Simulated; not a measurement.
# SrO6B2SnGe, PBE: a self-consistent calculation at fixed positions

Program: an electronic-structure code (development build), plane waves with its own PAW datasets. The cell is a crystal's, with a point defect. It was generated, and needn't be a real material.

## Input

Lengths are in Å, energies in eV and positions fractional. Keys for the starting density, mixing and convergence are left out.

```yaml
crystal:
  lattice:
    - [2.553591, 4.543829, -0.021979]
    - [-2.602849, 4.572268, -0.165038]
    - [-2.4246, 1.411423, 6.058596]
  atoms:
    - { symbol: Sr, position: [0.007866, 0.999681, 0.002051] }
    - { symbol: O, position: [0.458107, 0.216685, 0.73585] }
    - { symbol: O, position: [0.324355, 0.720501, 0.737336] }
    - { symbol: O, position: [0.947048, 0.600748, 0.73779] }
    - { symbol: O, position: [0.527993, 0.800218, 0.262641] }
    - { symbol: O, position: [0.664237, 0.286507, 0.254144] }
    - { symbol: O, position: [0.049791, 0.406739, 0.247184] }
    - { symbol: B, position: [0.278107, 0.469881, 0.798363] }
    - { symbol: B, position: [0.7345, 0.526887, 0.227214] }
    - { symbol: Sn, position: [0.49407, 0.035271, 0.500226] }
    - { symbol: Ge, position: [0.066735, 0.477876, 0.550631] }
kpoints:
  mp_grid: { grid: [4, 4, 3], shift: [0.5, 0.5, 0.0] }
magnetization:
  spin_polarized: false
scf:
  occupations: { method: fermi_dirac }
  lower_state_search: "off"
hamiltonian:
  pseudopotentials: { kind: paw }
  xc: pbe
basis:
  ecutwfc: 420
```

## Result

- Free energy: -17577.8219 eV per cell, -1597.9838 eV per atom (its zero depends on the PAW datasets)
- Energy extrapolated to zero smearing: -17577.7953 eV per cell
- Valence electrons: 80
- k-points at the start of the run: 24
- Spin: not polarised

Electrons near each atom are the smooth valence density's integral over a sphere (radii in Å: Sr 1.40, O 0.95, B 1.15, Sn 1.40, Ge 1.40). The spheres may overlap, only waves up to 11 Å⁻¹ are summed, and the values aren't ionic charges.

| Atom | Electrons |
|---|---|
| Sr 1 | 7.94 |
| O 2 | 5.96 |
| O 3 | 5.80 |
| O 4 | 6.05 |
| O 5 | 5.82 |
| O 6 | 5.77 |
| O 7 | 5.83 |
| B 8 | 5.06 |
| B 9 | 4.93 |
| Sn 10 | 12.47 |
| Ge 11 | 14.78 |

Long-wave Fourier components of the smooth valence density, as its integral over the cell times exp(-iG·r), in electrons:

| h k l | d, Å | Re | Im |
|---|---|---|---|
| 0 0 1 | 6.151 | -16.7 | 3.40 |
| 1 1 0 | 4.464 | -19.7 | 4.99 |
| 1 0 0 | 4.368 | 0.48 | -5.90 |
| 0 1 1 | 4.308 | 1.07 | -0.41 |
| 0 1 0 | 4.156 | -6.37 | -3.61 |
| 1 1 1 | 4.021 | 12.8 | -7.83 |
| 1 0 -1 | 3.978 | -5.67 | 0.97 |
| 1 1 -1 | 3.308 | 34.9 | -1.60 |
| 1 0 1 | 3.253 | 16.8 | 6.88 |
| 0 1 2 | 3.120 | 13.5 | 3.00 |
| 0 0 2 | 3.075 | -8.61 | -6.99 |
| 0 1 -1 | 2.952 | 9.76 | 5.60 |
| 1 1 2 | 2.813 | -4.69 | 8.80 |
| 1 0 -2 | 2.808 | 10.4 | 2.33 |

This state isn't known to be the ground state.
